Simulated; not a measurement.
# K2Sb2Sn2, PBE: a self-consistent calculation at fixed positions

Program: an electronic-structure code (development build), plane waves with its own PAW datasets. The cell is a known structure type with other elements put in, at an estimated volume. It was generated, and needn't be a real material.

## Input

Lengths are in Å, energies in eV and positions fractional. Keys for the starting density, mixing and convergence are left out.

```yaml
crystal:
  lattice:
    - [4.286509, 0.0, 0.0]
    - [-2.143254, 3.71223, 0.0]
    - [0.0, 0.0, 13.418846]
  atoms:
    - { symbol: K, position: [0.3333, 0.6667, 0.0] }
    - { symbol: K, position: [0.6666, 0.3333, 0.5] }
    - { symbol: Sb, position: [0.3333, 0.6667, 0.6709] }
    - { symbol: Sb, position: [0.6666, 0.3333, 0.1709] }
    - { symbol: Sn, position: [0.0, 0.0, 0.2742] }
    - { symbol: Sn, position: [0.0, 0.0, 0.7742] }
kpoints:
  mp_grid: { grid: [5, 5, 2], shift: [0.0, 0.0, 0.5] }
magnetization:
  spin_polarized: false
scf:
  occupations: { method: fermi_dirac }
  lower_state_search: "off"
hamiltonian:
  pseudopotentials: { kind: paw }
  xc: pbe
basis:
  ecutwfc: 420
```

## Result

- Free energy: -28094.6793 eV per cell, -4682.4465 eV per atom (its zero depends on the PAW datasets)
- Energy extrapolated to zero smearing: -28094.6780 eV per cell
- Valence electrons: 76
- k-points at the start of the run: 15
- Spin: not polarised

Electrons near each atom are the smooth valence density's integral over a sphere (radii in Å: K 1.40, Sb 1.40, Sn 1.40). The spheres may overlap, only waves up to 11 Å⁻¹ are summed, and the values aren't ionic charges.

| Atom | Electrons |
|---|---|
| K 1 | 7.84 |
| K 2 | 7.84 |
| Sb 3 | 13.22 |
| Sb 4 | 13.22 |
| Sn 5 | 12.25 |
| Sn 6 | 12.25 |

Long-wave Fourier components of the smooth valence density, as its integral over the cell times exp(-iG·r), in electrons:

| h k l | d, Å | Re | Im |
|---|---|---|---|
| 0 0 2 | 6.709 | -22.6 | -14.9 |
| 0 1 0 | 3.712 | 2.87 | 0.00 |
| 1 0 0 | 3.712 | 2.86 | -0.01 |
| 1 -1 0 | 3.712 | 2.86 | -0.01 |
| 0 1 1 | 3.578 | -15.5 | 1.56 |
| 0 1 -1 | 3.578 | 15.5 | 1.56 |
| 1 0 1 | 3.578 | 15.5 | -1.56 |
| 1 0 -1 | 3.578 | -15.5 | -1.57 |
| 1 -1 1 | 3.578 | -15.5 | 1.56 |
| 1 -1 -1 | 3.578 | 15.5 | 1.57 |
| 0 0 4 | 3.355 | 17.5 | 7.36 |
| 0 1 2 | 3.248 | -16.8 | 13.3 |
| 0 1 -2 | 3.248 | -16.8 | -13.3 |
| 1 0 2 | 3.248 | -16.8 | 13.3 |

This state isn't known to be the ground state.
